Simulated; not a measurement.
# ReCaSr2O6, LDA +U with spin-orbit coupling: a self-consistent calculation at fixed positions

Program: an electronic-structure code (development build), plane waves with its own PAW datasets. The cell is a known structure type with other elements put in, at an estimated volume. It was generated, and needn't be a real material.

## Input

Lengths are in Å, energies in eV and positions fractional. Keys for the starting density, mixing and convergence are left out.

```yaml
crystal:
  lattice:
    - [0.0, 4.17085737, 4.17085737]
    - [4.17085737, 0.0, 4.17085737]
    - [4.17085737, 4.17085737, 0.0]
  atoms:
    - { symbol: Re, position: [0.0, 0.0, 0.0] }
    - { symbol: Ca, position: [0.5, 0.5, 0.5] }
    - { symbol: Sr, position: [0.25, 0.25, 0.25] }
    - { symbol: Sr, position: [0.75, 0.75, 0.75] }
    - { symbol: O, position: [0.773325098, 0.226674902, 0.226674902] }
    - { symbol: O, position: [0.226674902, 0.773325098, 0.773325098] }
    - { symbol: O, position: [0.226674902, 0.773325098, 0.226674902] }
    - { symbol: O, position: [0.773325098, 0.226674902, 0.773325098] }
    - { symbol: O, position: [0.226674902, 0.226674902, 0.773325098] }
    - { symbol: O, position: [0.773325098, 0.773325098, 0.226674902] }
kpoints:
  mp_grid: { grid: [4, 4, 4], shift: [0.0, 0.0, 0.0] }
magnetization:
  noncollinear: true
  spin_orbit: true
scf:
  occupations: { method: fermi_dirac }
hamiltonian:
  pseudopotentials: { kind: paw_fr }
  xc: lda
  hubbard:
    projectors: all-electron-ortho-atomic
    sites: [{ species: Re, l: d, u_eff: 3.87 }]
basis:
  ecutwfc: 420
```

## Result

- Free energy: -22633.2051 eV per cell, -2263.3205 eV per atom (its zero depends on the PAW datasets)
- Energy extrapolated to zero smearing: -22633.1396 eV per cell
- Valence electrons: 81
- k-points at the start of the run: 8
- Spin: spinor wavefunctions, with every site's spin moment under 0.01 μB

Electrons near each atom are the smooth valence density's integral over a sphere (radii in Å: Re 1.40, Ca 1.40, Sr 1.40, O 0.95). The spheres may overlap, only waves up to 11 Å⁻¹ are summed, and the values aren't ionic charges.

| Atom | Electrons |
|---|---|
| Re 1 | 15.02 |
| Ca 2 | 8.83 |
| Sr 3 | 7.93 |
| Sr 4 | 7.93 |
| O 5 | 5.70 |
| O 6 | 5.70 |
| O 7 | 5.70 |
| O 8 | 5.70 |
| O 9 | 5.70 |
| O 10 | 5.70 |

Eigenvalues of the Hubbard occupation matrices (spin and orbital together):

- Re 1 5d: 0.39 0.39 0.42 0.42 0.42 0.42 0.57 0.57 0.57 0.57

Long-wave Fourier components of the smooth valence density, as its integral over the cell times exp(-iG·r), in electrons:

| h k l | d, Å | Re | Im |
|---|---|---|---|
| 0 0 1 | 4.816 | 8.41 | 0.00 |
| 0 1 0 | 4.816 | 8.41 | 0.00 |
| 1 0 0 | 4.816 | 8.41 | 0.00 |
| 1 1 1 | 4.816 | 8.41 | 0.00 |
| 0 1 1 | 4.171 | 16.0 | 0.00 |
| 1 0 1 | 4.171 | 16.0 | 0.00 |
| 1 1 0 | 4.171 | 16.0 | 0.00 |
| 0 1 -1 | 2.949 | 14.3 | 0.00 |
| 1 0 -1 | 2.949 | 14.3 | 0.00 |
| 1 1 2 | 2.949 | 14.3 | 0.00 |
| 1 -1 0 | 2.949 | 14.3 | 0.00 |
| 1 2 1 | 2.949 | 14.3 | 0.00 |
| 2 1 1 | 2.949 | 14.3 | 0.00 |
| 0 1 2 | 2.515 | 0.63 | 0.00 |

A later search on this cell and these settings reached a lower state, so the state above isn't the ground state.
